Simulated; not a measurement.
# ZnAgF3, PBE: a self-consistent calculation at fixed positions

Program: an electronic-structure code (development build), plane waves with its own PAW datasets. The cell is strained, with displaced atoms. It was generated, and needn't be a real material.

## Input

Lengths are in Å, energies in eV and positions fractional. Keys for the starting density, mixing and convergence are left out.

```yaml
crystal:
  lattice:
    - [3.774161, -0.012019, -0.039062]
    - [-0.012019, 3.780182, 0.014304]
    - [-0.039062, 0.014304, 3.821793]
  atoms:
    - { symbol: Zn, position: [0.522506, 0.473169, 0.52843] }
    - { symbol: Ag, position: [0.033437, 0.959199, 0.964127] }
    - { symbol: F, position: [0.523926, 0.438501, 0.96845] }
    - { symbol: F, position: [0.971019, 0.489919, 0.520793] }
    - { symbol: F, position: [0.540654, 0.011134, 0.504008] }
kpoints:
  mp_grid: { grid: [5, 5, 5], shift: [0.0, 0.0, 0.5] }
magnetization:
  spin_polarized: false
scf:
  occupations: { method: cold, width: 0.0469 }
  lower_state_search: "off"
hamiltonian:
  pseudopotentials: { kind: paw }
  xc: pbe
basis:
  ecutwfc: 420
```

## Result

- Free energy: -13332.4596 eV per cell, -2666.4919 eV per atom (its zero depends on the PAW datasets)
- Energy extrapolated to zero smearing: -13332.4596 eV per cell
- Valence electrons: 52
- k-points at the start of the run: 63
- Spin: not polarised

Electrons near each atom are the smooth valence density's integral over a sphere (radii in Å: Zn 1.40, Ag 1.40, F 0.96). The spheres may overlap, only waves up to 11 Å⁻¹ are summed, and the values aren't ionic charges.

| Atom | Electrons |
|---|---|
| Zn 1 | 13.69 |
| Ag 2 | 17.79 |
| F 3 | 6.83 |
| F 4 | 6.84 |
| F 5 | 6.81 |

Long-wave Fourier components of the smooth valence density, as its integral over the cell times exp(-iG·r), in electrons:

| h k l | d, Å | Re | Im |
|---|---|---|---|
| 0 0 1 | 3.821 | -1.12 | 7.05 |
| 0 1 0 | 3.780 | -0.75 | -0.96 |
| 1 0 0 | 3.773 | -0.92 | 1.80 |
| 1 0 -1 | 2.713 | 13.9 | -5.67 |
| 0 1 1 | 2.697 | 14.0 | 2.64 |
| 1 -1 0 | 2.679 | 12.2 | -9.94 |
| 0 1 -1 | 2.677 | 13.9 | 3.31 |
| 1 1 0 | 2.662 | 14.6 | 2.34 |
| 1 0 1 | 2.658 | 13.8 | -4.22 |
| 1 -1 -1 | 2.214 | 12.4 | -7.85 |
| 1 1 -1 | 2.194 | 15.3 | -2.65 |
| 1 1 1 | 2.175 | 14.7 | 4.43 |
| 1 -1 1 | 2.173 | 15.8 | -1.41 |
| 0 0 2 | 1.911 | 24.0 | 1.58 |

This state isn't known to be the ground state.
